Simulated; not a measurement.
# Sb2O3, a composed functional: a self-consistent calculation at fixed positions

Program: an electronic-structure code (development build), plane waves with its own PAW datasets. The cell is a slab in vacuum. It was generated, and needn't be a real material.

## Input

Lengths are in Å, energies in eV and positions fractional. Keys for the starting density, mixing and convergence are left out.

```yaml
crystal:
  lattice:
    - [3.919712, 0.0, 0.0]
    - [-1.960058, -3.393878, 0.0]
    - [0.0, 0.0, 20.12860919]
  atoms:
    - { symbol: Sb, position: [0.650493, 0.318668, 0.57771548] }
    - { symbol: Sb, position: [0.308892, 0.663745, 0.42228452] }
    - { symbol: O, position: [0.170109, 0.137557, 0.49625537] }
    - { symbol: O, position: [0.986961, 0.719205, 0.49243806] }
    - { symbol: O, position: [0.77517, 0.006797, 0.50257593] }
kpoints:
  mp_grid: { grid: [5, 5, 1], shift: [0.0, 0.0, 0.0] }
magnetization:
  spin_polarized: false
scf:
  occupations: { method: fermi_dirac, width: 0.0966 }
  lower_state_search: "off"
hamiltonian:
  pseudopotentials: { kind: paw }
  xc: { exchange: slater, correlation: pbe }
efield:
  axis: 3
  dipole_correction: true
basis:
  ecutwfc: 420
```

## Result

- Free energy: -14185.1364 eV per cell, -2837.0273 eV per atom (its zero depends on the PAW datasets)
- Energy extrapolated to zero smearing: -14185.1000 eV per cell
- Valence electrons: 48
- k-points at the start of the run: 13
- Spin: not polarised

Electrons near each atom are the smooth valence density's integral over a sphere (radii in Å: Sb 1.40, O 0.95). The spheres may overlap, only waves up to 11 Å⁻¹ are summed, and the values aren't ionic charges.

| Atom | Electrons |
|---|---|
| Sb 1 | 12.98 |
| Sb 2 | 13.13 |
| O 3 | 5.93 |
| O 4 | 5.85 |
| O 5 | 5.86 |

Long-wave Fourier components of the smooth valence density, as the integral over the cell of the density times exp(-iG·r), in electrons:

| h k l | d, Å | Re | Im |
|---|---|---|---|
| 0 0 1 | 20.129 | -43.9 | -0.33 |
| 0 0 2 | 10.064 | 33.2 | 0.63 |
| 0 0 3 | 6.710 | -19.4 | -0.90 |
| 0 0 4 | 5.032 | 6.59 | 1.13 |
| 0 0 5 | 4.026 | 2.11 | -1.32 |
| 1 -1 0 | 3.394 | -6.26 | -1.66 |
| 1 0 0 | 3.394 | -1.73 | -0.23 |
| 0 1 0 | 3.394 | -2.43 | 0.38 |
| 0 0 6 | 3.355 | -5.59 | 1.47 |
| 1 -1 1 | 3.347 | 12.0 | 2.03 |
| 1 -1 -1 | 3.347 | -2.11 | 1.09 |
| 1 0 1 | 3.347 | -7.25 | -1.14 |
| 1 0 -1 | 3.347 | 8.57 | 1.31 |
| 0 1 1 | 3.347 | 9.32 | 0.04 |

This state isn't known to be the ground state.
